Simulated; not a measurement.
# Pb3YNi, a composed functional: a self-consistent calculation at fixed positions

Program: an electronic-structure code (development build), plane waves with its own PAW datasets. The cell is a crystal's, with a point defect. It was generated, and needn't be a real material.

## Input

Lengths are in Å, energies in eV and positions fractional. Keys for the starting density, mixing and convergence are left out.

```yaml
crystal:
  lattice:
    - [5.000137, -0.015401, -0.003807]
    - [-0.015401, 4.995828, -0.005996]
    - [-0.003807, -0.005996, 4.989787]
  atoms:
    - { symbol: Pb, position: [0.021443, 0.487247, 0.5192] }
    - { symbol: Pb, position: [0.529722, 0.986155, 0.497962] }
    - { symbol: Pb, position: [0.474423, 0.515891, 0.983192] }
    - { symbol: "Y", position: [0.994896, 0.02712, 0.983832] }
    - { symbol: Ni, position: [0.490149, 0.461267, 0.480443] }
kpoints:
  mp_grid: { grid: [2, 2, 2], shift: [0, 0, 0] }
magnetization:
  spin_polarized: false
scf:
  occupations: { method: fermi_dirac }
hamiltonian:
  pseudopotentials: { kind: paw }
  xc:
    exchange: pbe
    correlation: pbe
    exx: { coeff: 0.25, omega: 0.307 }
basis:
  ecutwfc: 420
```

## Result

The hybrid ran on the mesh above. Its free energy and density were then corrected to a 4×4×4 mesh, by adding the change that a PBE run showed between the two meshes.

- Free energy: -45418.4348 eV per cell, -9083.6870 eV per atom (its zero depends on the PAW datasets)
- Valence electrons: 71
- k-points at the start of the run: 8
- Spin: not polarised

Electrons near each atom are the smooth valence density's integral over a sphere (radii in Å: Pb 1.40, Y 1.40, Ni 1.38). The spheres may overlap, only waves up to 11 Å⁻¹ are summed, and the values aren't ionic charges.

| Atom | Electrons |
|---|---|
| Pb 1 | 12.18 |
| Pb 2 | 12.17 |
| Pb 3 | 12.17 |
| Y 4 | 8.70 |
| Ni 5 | 18.19 |

Long-wave Fourier components of the smooth valence density, as its integral over the cell times exp(-iG·r), in electrons:

| h k l | d, Å | Re | Im |
|---|---|---|---|
| 1 0 0 | 5.000 | -18.9 | -1.92 |
| 0 1 0 | 4.996 | -18.8 | -4.08 |
| 0 0 1 | 4.990 | -19.1 | 1.15 |
| 1 -1 0 | 3.545 | 11.9 | 5.07 |
| 0 1 -1 | 3.535 | 11.7 | 3.00 |
| 1 0 -1 | 3.535 | 11.9 | -3.43 |
| 1 0 1 | 3.529 | 12.2 | 1.95 |
| 0 1 1 | 3.526 | 11.1 | 3.60 |
| 1 1 0 | 3.523 | 11.3 | 5.47 |
| 1 -1 1 | 2.891 | 11.6 | 0.63 |
| 1 -1 -1 | 2.889 | 13.1 | 2.94 |
| 1 1 -1 | 2.882 | 12.9 | -4.31 |
| 1 1 1 | 2.874 | 13.8 | -6.48 |
| 2 0 0 | 2.500 | 33.6 | -0.06 |

This state isn't known to be the ground state.
